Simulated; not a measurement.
# Sb2C6, r2SCAN: a self-consistent calculation at fixed positions

Program: an electronic-structure code (development build), plane waves with its own PAW datasets. The cell is a known structure type with other elements put in, at an estimated volume. It was generated, and needn't be a real material.

## Input

Lengths are in Å, energies in eV and positions fractional. Keys for the starting density, mixing and convergence are left out.

```yaml
crystal:
  lattice:
    - [2.322847, 3.500695, 0.0]
    - [2.322847, -3.500695, 0.0]
    - [0.0, 0.0, -6.813685]
  atoms:
    - { symbol: Sb, position: [0.2138, 0.7862, 0.75] }
    - { symbol: Sb, position: [0.7862, 0.2138, 0.25] }
    - { symbol: C, position: [0.6004, 0.7056, 0.75] }
    - { symbol: C, position: [0.7056, 0.6004, 0.25] }
    - { symbol: C, position: [0.0338, 0.4458, 0.9315] }
    - { symbol: C, position: [0.0338, 0.4458, 0.5685] }
    - { symbol: C, position: [0.4458, 0.0338, 0.0685] }
    - { symbol: C, position: [0.4458, 0.0338, 0.4315] }
kpoints:
  mp_grid: { grid: [5, 5, 3], shift: [0.0, 0.0, 0.5] }
magnetization:
  spin_polarized: false
scf:
  occupations: { method: fermi_dirac, width: 0.0284 }
  lower_state_search: "off"
hamiltonian:
  pseudopotentials: { kind: paw }
  xc: r2scan
basis:
  ecutwfc: 500
```

## Result

- Free energy: -14469.1055 eV per cell, -1808.6382 eV per atom (its zero depends on the PAW datasets)
- Energy extrapolated to zero smearing: -14469.0982 eV per cell
- Valence electrons: 54
- k-points at the start of the run: 18
- Spin: not polarised

Electrons near each atom are the smooth valence density's integral over a sphere (radii in Å: Sb 1.40, C 1.06). The spheres may overlap, only waves up to 11 Å⁻¹ are summed, and the values aren't ionic charges.

| Atom | Electrons |
|---|---|
| Sb 1 | 14.43 |
| Sb 2 | 14.43 |
| C 3 | 3.63 |
| C 4 | 3.63 |
| C 5 | 3.57 |
| C 6 | 3.57 |
| C 7 | 3.57 |
| C 8 | 3.57 |

Long-wave Fourier components of the smooth valence density, as its integral over the cell times exp(-iG·r), in electrons:

| h k l | d, Å | Re | Im |
|---|---|---|---|
| 0 1 0 | 3.871 | 1.79 | 1.34 |
| 1 0 0 | 3.871 | 1.79 | 1.34 |
| 1 -1 0 | 3.501 | -22.4 | 0.00 |
| 0 0 2 | 3.407 | -17.7 | 0.00 |
| 0 1 1 | 3.366 | -19.4 | -2.73 |
| 0 1 -1 | 3.366 | 19.4 | 2.73 |
| 1 0 1 | 3.366 | 19.4 | 2.73 |
| 1 0 -1 | 3.366 | -19.4 | -2.73 |
| 1 -1 1 | 3.114 | 2.92 | 0.00 |
| 1 -1 -1 | 3.114 | -2.92 | 0.00 |
| 0 1 2 | 2.558 | -1.30 | -4.29 |
| 0 1 -2 | 2.558 | -1.30 | -4.29 |
| 1 0 2 | 2.558 | -1.30 | -4.29 |
| 1 0 -2 | 2.558 | -1.30 | -4.29 |

This state isn't known to be the ground state.
